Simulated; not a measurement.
# Ir3Ti, PBE with spin-orbit coupling: a self-consistent calculation at fixed positions

Program: an electronic-structure code (development build), plane waves with its own PAW datasets. The cell matches entry 1523588 of the Crystallography Open Database, at 1.042 times its volume per atom.

## Input

Lengths are in Å, energies in eV and positions fractional. Keys for the starting density, mixing and convergence are left out.

```yaml
crystal:
  lattice:
    - [3.898488, 0.0, 0.0]
    - [0.0, 3.898488, 0.0]
    - [0.0, 0.0, 3.898488]
  atoms:
    - { symbol: Ir, position: [0.0, 0.5, 0.5] }
    - { symbol: Ir, position: [0.5, 0.0, 0.5] }
    - { symbol: Ir, position: [0.5, 0.5, 0.0] }
    - { symbol: Ti, position: [0.0, 0.0, 0.0] }
kpoints:
  mp_grid: { grid: [5, 5, 5], shift: [0.0, 0.0, 0.0] }
magnetization:
  noncollinear: true
  spin_orbit: true
scf:
  occupations: { method: fermi_dirac, width: 0.1055 }
hamiltonian:
  pseudopotentials: { kind: paw_fr }
  xc: pbe
basis:
  ecutwfc: 420
```

## Result

- Free energy: -38404.1904 eV per cell, -9601.0476 eV per atom (its zero depends on the PAW datasets)
- Energy extrapolated to zero smearing: -38404.1407 eV per cell
- Valence electrons: 63
- k-points at the start of the run: 10
- Spin: spinor wavefunctions, with every site's spin moment under 0.01 μB

Electrons near each atom are the smooth valence density's integral over a sphere (radii in Å: Ir 1.40, Ti 1.40). The spheres may overlap, only waves up to 11 Å⁻¹ are summed, and the values aren't ionic charges.

| Atom | Electrons |
|---|---|
| Ir 1 | 16.10 |
| Ir 2 | 16.10 |
| Ir 3 | 16.10 |
| Ti 4 | 11.17 |

Long-wave Fourier components of the smooth valence density, as its integral over the cell times exp(-iG·r), in electrons:

| h k l | d, Å | Re | Im |
|---|---|---|---|
| 0 0 1 | 3.898 | -3.49 | 0.00 |
| 0 1 0 | 3.898 | -3.49 | 0.00 |
| 1 0 0 | 3.898 | -3.49 | 0.00 |
| 0 1 1 | 2.757 | -2.31 | 0.00 |
| 0 1 -1 | 2.757 | -2.31 | 0.00 |
| 1 0 1 | 2.757 | -2.31 | 0.00 |
| 1 0 -1 | 2.757 | -2.31 | 0.00 |
| 1 1 0 | 2.757 | -2.31 | 0.00 |
| 1 -1 0 | 2.757 | -2.31 | 0.00 |
| 1 1 1 | 2.251 | 26.1 | 0.00 |
| 1 1 -1 | 2.251 | 26.1 | 0.00 |
| 1 -1 1 | 2.251 | 26.1 | 0.00 |
| 1 -1 -1 | 2.251 | 26.1 | 0.00 |
| 0 0 2 | 1.949 | 20.7 | 0.00 |

This state isn't known to be the ground state.
